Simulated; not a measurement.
# Ni2Se2, a composed functional: a self-consistent calculation at fixed positions

Program: an electronic-structure code (development build), plane waves with its own PAW datasets. The cell is a known structure type with other elements put in, at an estimated volume. It was generated, and needn't be a real material.

## Input

Lengths are in Å, energies in eV and positions fractional. Keys for the starting density, mixing and convergence are left out.

```yaml
crystal:
  lattice:
    - [3.71293902, 0.0, 0.0]
    - [0.0, 3.71293902, 0.0]
    - [0.0, 0.0, 5.43554445]
  atoms:
    - { symbol: Ni, position: [0.0, 0.0, 0.0], spin: 2.0 }
    - { symbol: Ni, position: [0.5, 0.5, 0.0], spin: 2.0 }
    - { symbol: Se, position: [0.0, 0.5, 0.26561] }
    - { symbol: Se, position: [0.5, 0.0, 0.73439] }
kpoints:
  mp_grid: { grid: [5, 5, 4], shift: [0, 0, 0] }
magnetization:
  spin_polarized: true
scf:
  occupations: { method: fermi_dirac }
hamiltonian:
  pseudopotentials: { kind: paw }
  xc:
    exchange: pbe
    correlation: pbe
    exx: { coeff: 0.279, omega: 0.124 }
basis:
  ecutwfc: 420
```

## Result

- Free energy: -22617.6510 eV per cell, -5654.4127 eV per atom (its zero depends on the PAW datasets)
- Energy extrapolated to zero smearing: -22617.6436 eV per cell
- Valence electrons: 68
- k-points at the start of the run: 18
- Spin: collinear
- Total spin moment of the cell: about 3.7 μB

Electrons near each atom are the smooth valence density's integral over a sphere (radii in Å: Ni 1.38, Se 1.40). The spheres may overlap, only waves up to 11 Å⁻¹ are summed, and the values aren't ionic charges. The spin moments are the program's own, from other spheres that don't overlap.

| Atom | Electrons | Spin moment, μB |
|---|---|---|
| Ni 1 | 17.82 | 1.44 |
| Ni 2 | 17.82 | 1.44 |
| Se 3 | 15.23 | 0.23 |
| Se 4 | 15.23 | 0.23 |

Long-wave Fourier components of the smooth valence density, as its integral over the cell times exp(-iG·r), in electrons:

| h k l | d, Å | Re | Im |
|---|---|---|---|
| 0 0 1 | 5.436 | 29.8 | 0.00 |
| 0 1 1 | 3.066 | -0.02 | 22.0 |
| 0 1 -1 | 3.066 | 0.02 | -22.0 |
| 1 0 1 | 3.066 | -0.02 | -22.0 |
| 1 0 -1 | 3.066 | 0.02 | 22.0 |
| 0 0 2 | 2.718 | 5.84 | 0.00 |
| 1 1 0 | 2.625 | 5.38 | 0.00 |
| 1 -1 0 | 2.625 | 5.38 | -0.13 |
| 1 1 1 | 2.364 | 25.4 | 0.00 |
| 1 1 -1 | 2.364 | 25.4 | 0.00 |
| 1 -1 1 | 2.364 | 25.4 | -0.06 |
| 1 -1 -1 | 2.364 | 25.4 | -0.06 |
| 0 1 2 | 2.193 | 0.00 | -3.19 |
| 0 1 -2 | 2.193 | 0.00 | 3.19 |

This state isn't known to be the ground state.
